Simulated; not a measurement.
# Cr2Te2, PBE: a self-consistent calculation at fixed positions

Program: an electronic-structure code (development build), plane waves with its own PAW datasets. The cell is strained, with displaced atoms. It was generated, and needn't be a real material.

## Input

Lengths are in Å, energies in eV and positions fractional. Keys for the starting density, mixing and convergence are left out.

```yaml
crystal:
  lattice:
    - [3.993364, 0.011495, 0.048854]
    - [-1.986727, 3.424245, -0.087235]
    - [0.07622, -0.113149, 6.019493]
  atoms:
    - { symbol: Cr, position: [0.040985, 0.018659, 0.994657], spin: 3, spin_axis: [1.0, 0.0, 0.0] }
    - { symbol: Cr, position: [0.004773, 0.952217, 0.510818], spin: 3, spin_axis: [1.0, 0.0, 0.0] }
    - { symbol: Te, position: [0.320608, 0.623643, 0.221413] }
    - { symbol: Te, position: [0.63631, 0.27043, 0.726036] }
kpoints:
  mp_grid: { grid: [5, 5, 3], shift: [0.5, 0.5, 0.5] }
magnetization:
  noncollinear: true
  spin_orbit: false
  spin_spiral: { q: [0.0, 0.0, 0.0] }
scf:
  occupations: { method: methfessel_paxton, width: 0.2302 }
hamiltonian:
  pseudopotentials: { kind: paw }
  xc: pbe
basis:
  ecutwfc: 420
```

## Result

- Free energy: -20714.7715 eV per cell, -5178.6929 eV per atom (its zero depends on the PAW datasets)
- Energy extrapolated to zero smearing: -20714.7708 eV per cell
- Valence electrons: 60
- k-points at the start of the run: 38
- Spin: spinor wavefunctions

Electrons near each atom are the smooth valence density's integral over a sphere (radii in Å: Cr 1.40, Te 1.40). The spheres may overlap, only waves up to 11 Å⁻¹ are summed, and the values aren't ionic charges. The spin moments are the program's own, under a smooth weight round each atom that overlaps its neighbours', so an atom can show some of a neighbour's spin and they needn't add up to the total. Each is in the spiral's frame at its atom.

| Atom | Electrons | Spin moment (x, y, z), μB |
|---|---|---|
| Cr 1 | 13.38 | 2.89, 0.00, 0.00 |
| Cr 2 | 13.30 | 2.93, 0.00, 0.00 |
| Te 3 | 14.31 | 0.00, 0.00, 0.00 |
| Te 4 | 14.34 | 0.00, 0.00, 0.00 |

Long-wave Fourier components of the smooth valence density, as its integral over the cell times exp(-iG·r), in electrons:

| h k l | d, Å | Re | Im |
|---|---|---|---|
| 0 0 1 | 6.015 | 0.42 | 1.33 |
| 1 0 0 | 3.460 | 8.74 | -4.52 |
| 1 -1 0 | 3.440 | 9.38 | -2.66 |
| 0 1 0 | 3.428 | 11.1 | -1.26 |
| 1 -1 1 | 3.040 | 16.9 | 2.18 |
| 0 1 -1 | 3.027 | -16.3 | -7.74 |
| 0 0 2 | 3.007 | 0.90 | -6.82 |
| 1 0 1 | 3.003 | -15.3 | -5.87 |
| 1 0 -1 | 2.995 | 15.1 | -3.55 |
| 1 -1 -1 | 2.936 | -14.8 | 6.48 |
| 0 1 1 | 2.932 | 14.6 | 4.88 |
| 1 -1 2 | 2.311 | 22.0 | -3.04 |
| 0 1 -2 | 2.304 | 20.4 | 1.83 |
| 1 0 2 | 2.273 | 21.4 | 0.54 |

A later search on this cell and these settings reached a state 17 meV per atom lower, so the state above isn't the ground state.
